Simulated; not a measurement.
# Tl2Se4Hg2, r2SCANh: a self-consistent calculation at fixed positions

Program: an electronic-structure code (development build), plane waves with its own PAW datasets. The cell is a known structure type with other elements put in, then strained and with its atoms displaced. It was generated, and needn't be a real material.

## Input

Lengths are in Å, energies in eV and positions fractional. Keys for the starting density, mixing and convergence are left out.

```yaml
crystal:
  lattice:
    - [-0.132267, 5.984034, 0.096903]
    - [5.80611, -0.132267, -0.02755]
    - [2.864499, 2.828885, -5.947944]
  atoms:
    - { symbol: Tl, position: [0.500277, 0.481933, 0.003687] }
    - { symbol: Tl, position: [0.275769, 0.758669, 0.499616] }
    - { symbol: Se, position: [0.367487, 0.311548, 0.75421] }
    - { symbol: Se, position: [0.677524, 0.126008, 0.267678] }
    - { symbol: Se, position: [0.84495, 0.960854, 0.742684] }
    - { symbol: Se, position: [0.069437, 0.635637, 0.267555] }
    - { symbol: Hg, position: [0.996421, 0.953274, 0.027387] }
    - { symbol: Hg, position: [0.788973, 0.24488, 0.477809] }
kpoints:
  mp_grid: { grid: [2, 2, 2], shift: [0, 0, 0] }
magnetization:
  spin_polarized: false
scf:
  occupations: { method: fermi_dirac }
hamiltonian:
  pseudopotentials: { kind: paw }
  xc: r2scanh
basis:
  ecutwfc: 500
```

## Result

The hybrid ran on the mesh above. Its free energy and density were then corrected to a 4×4×3 mesh, by adding the change that an r2SCAN run showed between the two meshes.

- Free energy: -72475.6411 eV per cell, -9059.4551 eV per atom (its zero depends on the PAW datasets)
- Valence electrons: 130
- k-points at the start of the run: 8
- Spin: not polarised

Electrons near each atom are the smooth valence density's integral over a sphere (radii in Å: Tl 1.40, Se 1.40, Hg 1.40). The spheres may overlap, only waves up to 11 Å⁻¹ are summed, and the values aren't ionic charges.

| Atom | Electrons |
|---|---|
| Tl 1 | 11.29 |
| Tl 2 | 11.33 |
| Se 3 | 15.16 |
| Se 4 | 15.54 |
| Se 5 | 15.59 |
| Se 6 | 15.68 |
| Hg 7 | 19.04 |
| Hg 8 | 19.43 |

Long-wave Fourier components of the smooth valence density, as its integral over the cell times exp(-iG·r), in electrons:

| h k l | d, Å | Re | Im |
|---|---|---|---|
| 0 0 1 | 5.980 | -3.51 | -5.46 |
| 1 0 0 | 5.417 | 14.0 | 14.5 |
| 1 0 1 | 5.279 | 10.3 | -18.4 |
| 0 1 1 | 5.237 | 12.3 | 14.5 |
| 0 1 0 | 5.203 | 15.8 | -11.7 |
| 1 -1 0 | 4.259 | -2.22 | 3.06 |
| 1 1 1 | 4.073 | 0.32 | 1.24 |
| 1 -1 -1 | 3.518 | 49.9 | -51.3 |
| 1 -1 1 | 3.423 | 39.1 | 31.8 |
| 1 1 0 | 3.392 | 41.2 | 44.7 |
| 1 0 -1 | 3.367 | -3.91 | 2.92 |
| 1 1 2 | 3.342 | 38.2 | -44.2 |
| 0 1 2 | 3.299 | 3.75 | 0.01 |
| 0 1 -1 | 3.273 | -3.60 | 3.90 |

This state isn't known to be the ground state.
